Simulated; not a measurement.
# Mn2Te2S, PBE: a self-consistent calculation at fixed positions

Program: an electronic-structure code (development build), plane waves with its own PAW datasets. The cell is a known structure type with other elements put in, then strained and with its atoms displaced. It was generated, and needn't be a real material.

## Input

Lengths are in Å, energies in eV and positions fractional. Keys for the starting density, mixing and convergence are left out.

```yaml
crystal:
  lattice:
    - [3.802289, 0.062736, 0.034749]
    - [-1.846814, 3.330828, -0.039701]
    - [-1.801885, 1.029157, 9.580236]
  atoms:
    - { symbol: Mn, position: [0.098539, 0.873501, 0.323527], spin: 4.5, spin_axis: [-0.18382, 0.10499, 0.97734] }
    - { symbol: Mn, position: [0.88773, 0.097226, 0.676175], spin: -4.5, spin_axis: [-0.18382, 0.10499, 0.97734] }
    - { symbol: Te, position: [0.699721, 0.295847, 0.150721] }
    - { symbol: Te, position: [0.299527, 0.728969, 0.859384] }
    - { symbol: S, position: [0.507558, 0.512799, 0.496434] }
kpoints:
  mp_grid: { grid: [5, 5, 2], shift: [0.5, 0.0, 0.0] }
magnetization:
  noncollinear: true
  spin_orbit: false
scf:
  occupations: { method: fermi_dirac }
hamiltonian:
  pseudopotentials: { kind: paw }
  xc: pbe
basis:
  ecutwfc: 420
```

## Result

- Free energy: -22660.4294 eV per cell, -4532.0859 eV per atom (its zero depends on the PAW datasets)
- Energy extrapolated to zero smearing: -22660.3934 eV per cell
- Valence electrons: 68
- k-points at the start of the run: 26
- Spin: spinor wavefunctions
- Total spin moment of the cell: about (1.5, -0.8, -7.8) μB

Electrons near each atom are the smooth valence density's integral over a sphere (radii in Å: Mn 1.40, Te 1.40, S 1.32). The spheres may overlap, only waves up to 11 Å⁻¹ are summed, and the values aren't ionic charges. The spin moments are the program's own, under a smooth weight round each atom that overlaps its neighbours', so an atom can show some of a neighbour's spin and they needn't add up to the total.

| Atom | Electrons | Spin moment (x, y, z), μB |
|---|---|---|
| Mn 1 | 13.92 | 0.68, -0.39, -3.62 |
| Mn 2 | 13.84 | 0.69, -0.40, -3.69 |
| Te 3 | 14.07 | -0.02, 0.01, 0.12 |
| Te 4 | 14.04 | -0.02, 0.01, 0.13 |
| S 5 | 5.20 | 0.01, -0.01, -0.06 |

Long-wave Fourier components of the smooth valence density, as its integral over the cell times exp(-iG·r), in electrons:

| h k l | d, Å | Re | Im |
|---|---|---|---|
| 0 0 1 | 9.603 | -0.01 | -0.72 |
| 0 0 2 | 4.802 | -17.4 | 0.60 |
| 0 1 0 | 3.343 | 9.28 | 2.13 |
| 1 0 0 | 3.337 | 7.82 | 0.89 |
| 0 1 1 | 3.263 | -9.90 | 2.28 |
| 1 0 -1 | 3.262 | -11.6 | -0.67 |
| 1 -1 -1 | 3.234 | 11.3 | -1.17 |
| 0 0 3 | 3.201 | -0.14 | 1.60 |
| 1 -1 0 | 3.197 | -9.80 | -1.50 |
| 0 1 -1 | 3.061 | -3.97 | -2.62 |
| 1 0 1 | 3.052 | -5.22 | -1.23 |
| 1 -1 -2 | 2.948 | -2.97 | 2.79 |
| 1 0 -2 | 2.888 | -37.0 | -1.58 |
| 0 1 2 | 2.886 | -37.9 | 0.50 |

This state isn't known to be the ground state.
